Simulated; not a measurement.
# TlNaF6, PBEsol: a self-consistent calculation at fixed positions

Program: an electronic-structure code (development build), plane waves with its own PAW datasets. The cell is a known structure type with other elements put in, at an estimated volume. It was generated, and needn't be a real material.

## Input

Lengths are in Å, energies in eV and positions fractional. Keys for the starting density, mixing and convergence are left out.

```yaml
crystal:
  lattice:
    - [5.478559, 0.0, 0.0]
    - [-2.739279, 4.744574, 0.0]
    - [0.0, -3.163046, 5.063088]
  atoms:
    - { symbol: Tl, position: [0.0, 0.0, 0.0] }
    - { symbol: Na, position: [0.5, 0.0, 0.5] }
    - { symbol: F, position: [0.399, 0.214, 0.24] }
    - { symbol: F, position: [0.026, 0.425, 0.24] }
    - { symbol: F, position: [0.815, 0.841, 0.24] }
    - { symbol: F, position: [0.601, 0.786, 0.76] }
    - { symbol: F, position: [0.974, 0.575, 0.76] }
    - { symbol: F, position: [0.185, 0.159, 0.76] }
kpoints:
  mp_grid: { grid: [4, 5, 4], shift: [0.0, 0.0, 0.0] }
magnetization:
  spin_polarized: false
scf:
  occupations: { method: fermi_dirac }
  lower_state_search: "off"
hamiltonian:
  pseudopotentials: { kind: paw }
  xc: pbesol
basis:
  ecutwfc: 420
```

## Result

- Free energy: -17568.1444 eV per cell, -2196.0180 eV per atom (its zero depends on the PAW datasets)
- Energy extrapolated to zero smearing: -17567.9973 eV per cell
- Valence electrons: 64
- k-points at the start of the run: 42
- Spin: not polarised

Electrons near each atom are the smooth valence density's integral over a sphere (radii in Å: Tl 1.40, Na 1.40, F 0.96). The spheres may overlap, only waves up to 11 Å⁻¹ are summed, and the values aren't ionic charges.

| Atom | Electrons |
|---|---|
| Tl 1 | 11.77 |
| Na 2 | 8.14 |
| F 3 | 6.59 |
| F 4 | 6.59 |
| F 5 | 6.59 |
| F 6 | 6.59 |
| F 7 | 6.59 |
| F 8 | 6.59 |

Long-wave Fourier components of the smooth valence density, as its integral over the cell times exp(-iG·r), in electrons:

| h k l | d, Å | Re | Im |
|---|---|---|---|
| 0 0 1 | 5.063 | 4.49 | 0.00 |
| 0 1 -1 | 4.529 | 9.00 | 0.00 |
| 1 0 0 | 4.529 | 9.00 | 0.00 |
| 1 -1 0 | 4.529 | 9.00 | 0.00 |
| 0 1 0 | 4.024 | 14.3 | 0.00 |
| 1 -1 1 | 4.024 | 14.3 | 0.00 |
| 1 0 -1 | 4.024 | 14.3 | 0.00 |
| 0 1 -2 | 2.965 | 15.4 | 0.00 |
| 1 0 1 | 2.965 | 15.4 | 0.00 |
| 1 -1 -1 | 2.965 | 15.4 | 0.00 |
| 1 1 -1 | 2.739 | -1.03 | 0.00 |
| 1 -2 1 | 2.739 | -1.03 | 0.00 |
| 2 -1 0 | 2.739 | -1.03 | 0.00 |
| 0 1 1 | 2.558 | -6.48 | 0.00 |

This state isn't known to be the ground state.
